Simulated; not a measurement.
# NiGa15N16, r2SCAN +U: a self-consistent calculation at fixed positions

Program: an electronic-structure code (development build), plane waves with its own PAW datasets. The cell is a crystal's, with a point defect. It was generated, and needn't be a real material.

## Input

Lengths are in Å, energies in eV and positions fractional. Keys for the starting density, mixing and convergence are left out.

```yaml
crystal:
  lattice:
    - [6.31985167, 0.0, 0.0]
    - [-3.15992583, 5.47315209, 0.0]
    - [0.0, 0.0, 10.20656045]
  atoms:
    - { symbol: Ni, position: [0.166666667, 0.833333333, 0.0], spin: 2.0 }
    - { symbol: Ga, position: [0.166666667, 0.833333333, 0.5] }
    - { symbol: Ga, position: [0.166666667, 0.333333333, 0.0] }
    - { symbol: Ga, position: [0.166666667, 0.333333333, 0.5] }
    - { symbol: Ga, position: [0.666666667, 0.833333333, 0.0] }
    - { symbol: Ga, position: [0.666666667, 0.833333333, 0.5] }
    - { symbol: Ga, position: [0.666666667, 0.333333333, 0.0] }
    - { symbol: Ga, position: [0.666666667, 0.333333333, 0.5] }
    - { symbol: Ga, position: [0.333333333, 0.666666667, 0.25] }
    - { symbol: Ga, position: [0.333333333, 0.666666667, 0.75] }
    - { symbol: Ga, position: [0.333333333, 0.166666667, 0.25] }
    - { symbol: Ga, position: [0.333333333, 0.166666667, 0.75] }
    - { symbol: Ga, position: [0.833333333, 0.666666667, 0.25] }
    - { symbol: Ga, position: [0.833333333, 0.666666667, 0.75] }
    - { symbol: Ga, position: [0.833333333, 0.166666667, 0.25] }
    - { symbol: Ga, position: [0.833333333, 0.166666667, 0.75] }
    - { symbol: "N", position: [0.166666667, 0.833333333, 0.197092326] }
    - { symbol: "N", position: [0.166666667, 0.833333333, 0.6895] }
    - { symbol: "N", position: [0.166666667, 0.333333333, 0.1895] }
    - { symbol: "N", position: [0.166666667, 0.333333333, 0.6895] }
    - { symbol: "N", position: [0.666666667, 0.833333333, 0.1895] }
    - { symbol: "N", position: [0.666666667, 0.833333333, 0.6895] }
    - { symbol: "N", position: [0.666666667, 0.333333333, 0.1895] }
    - { symbol: "N", position: [0.666666667, 0.333333333, 0.6895] }
    - { symbol: "N", position: [0.333333333, 0.666666667, 0.4395] }
    - { symbol: "N", position: [0.34003889, 0.65996111, 0.937065883] }
    - { symbol: "N", position: [0.333333333, 0.166666667, 0.4395] }
    - { symbol: "N", position: [0.34003889, 0.18007778, 0.937065883] }
    - { symbol: "N", position: [0.833333333, 0.666666667, 0.4395] }
    - { symbol: "N", position: [0.81992222, 0.65996111, 0.937065883] }
    - { symbol: "N", position: [0.833333333, 0.166666667, 0.4395] }
    - { symbol: "N", position: [0.833333333, 0.166666667, 0.9395] }
kpoints:
  mp_grid: { grid: [4, 4, 2], shift: [0.0, 0.0, 0.5] }
magnetization:
  spin_polarized: true
scf:
  occupations: { method: fermi_dirac }
hamiltonian:
  pseudopotentials: { kind: paw }
  xc: r2scan
  hubbard:
    sites: [{ species: Ni, l: d, u_eff: 3.64 }]
    projectors: all-electron-ortho-atomic
basis:
  ecutwfc: 500
total_charge: -1
```

## Result

- Free energy: -68861.8042 eV per cell, -2151.9314 eV per atom (its zero depends on the PAW datasets)
- Energy extrapolated to zero smearing: -68861.8041 eV per cell
- Valence electrons: 294
- k-points at the start of the run: 16 (the crystal's symmetry wasn't imposed)
- Spin: collinear

Electrons near each atom are the smooth valence density's integral over a sphere (radii in Å: Ni 1.38, Ga 1.40, N 1.02). The spheres may overlap, only waves up to 11 Å⁻¹ are summed, and the values aren't ionic charges. The spin moments are the program's own, from other spheres that don't overlap.

| Atom | Electrons | Spin moment, μB |
|---|---|---|
| Ni 1 | 17.92 | 1.63 |
| Ga 2 | 13.14 | 0.00 |
| Ga 3 | 13.22 | 0.00 |
| Ga 4 | 13.15 | 0.00 |
| Ga 5 | 13.22 | 0.00 |
| Ga 6 | 13.15 | 0.00 |
| Ga 7 | 13.22 | 0.00 |
| Ga 8 | 13.15 | 0.00 |
| Ga 9 | 13.18 | 0.00 |
| Ga 10 | 13.17 | 0.00 |
| Ga 11 | 13.18 | 0.00 |
| Ga 12 | 13.17 | 0.00 |
| Ga 13 | 13.18 | 0.00 |
| Ga 14 | 13.17 | 0.00 |
| Ga 15 | 13.14 | 0.00 |
| Ga 16 | 13.14 | 0.00 |
| N 17 | 5.10 | 0.04 |
| N 18 | 5.10 | 0.00 |
| N 19 | 5.10 | 0.00 |
| N 20 | 5.10 | 0.00 |
| N 21 | 5.10 | 0.00 |
| N 22 | 5.10 | 0.00 |
| N 23 | 5.10 | 0.00 |
| N 24 | 5.10 | 0.00 |
| N 25 | 5.10 | 0.00 |
| N 26 | 5.10 | 0.02 |
| N 27 | 5.10 | 0.00 |
| N 28 | 5.10 | 0.05 |
| N 29 | 5.10 | 0.00 |
| N 30 | 5.10 | 0.05 |
| N 31 | 5.10 | 0.00 |
| N 32 | 5.10 | 0.00 |

Eigenvalues of the Hubbard occupation matrices (spin up; spin down):

- Ni 1 3d: 0.99 0.99 0.99 1.00 1.00; 0.14 0.15 0.98 0.99 0.99

Long-wave Fourier components of the smooth valence density, as its integral over the cell times exp(-iG·r), in electrons:

| h k l | d, Å | Re | Im |
|---|---|---|---|
| 0 0 1 | 10.207 | 4.84 | 0.15 |
| 1 0 0 | 5.473 | 1.78 | -3.97 |
| 1 -1 0 | 5.473 | -1.74 | -3.98 |
| 0 1 0 | 5.473 | 1.78 | 3.97 |
| 0 0 2 | 5.103 | 4.44 | 0.72 |
| 1 0 1 | 4.823 | 1.56 | -4.11 |
| 1 0 -1 | 4.823 | 1.91 | -3.36 |
| 1 -1 1 | 4.823 | -1.88 | -3.38 |
| 1 -1 -1 | 4.823 | -1.51 | -4.11 |
| 0 1 1 | 4.823 | 1.91 | 3.36 |
| 0 1 -1 | 4.823 | 1.56 | 4.11 |
| 1 0 2 | 3.732 | 1.94 | -3.94 |
| 1 0 -2 | 3.732 | 1.74 | -3.16 |
| 1 -1 2 | 3.732 | -1.70 | -3.19 |

This state isn't known to be the ground state.
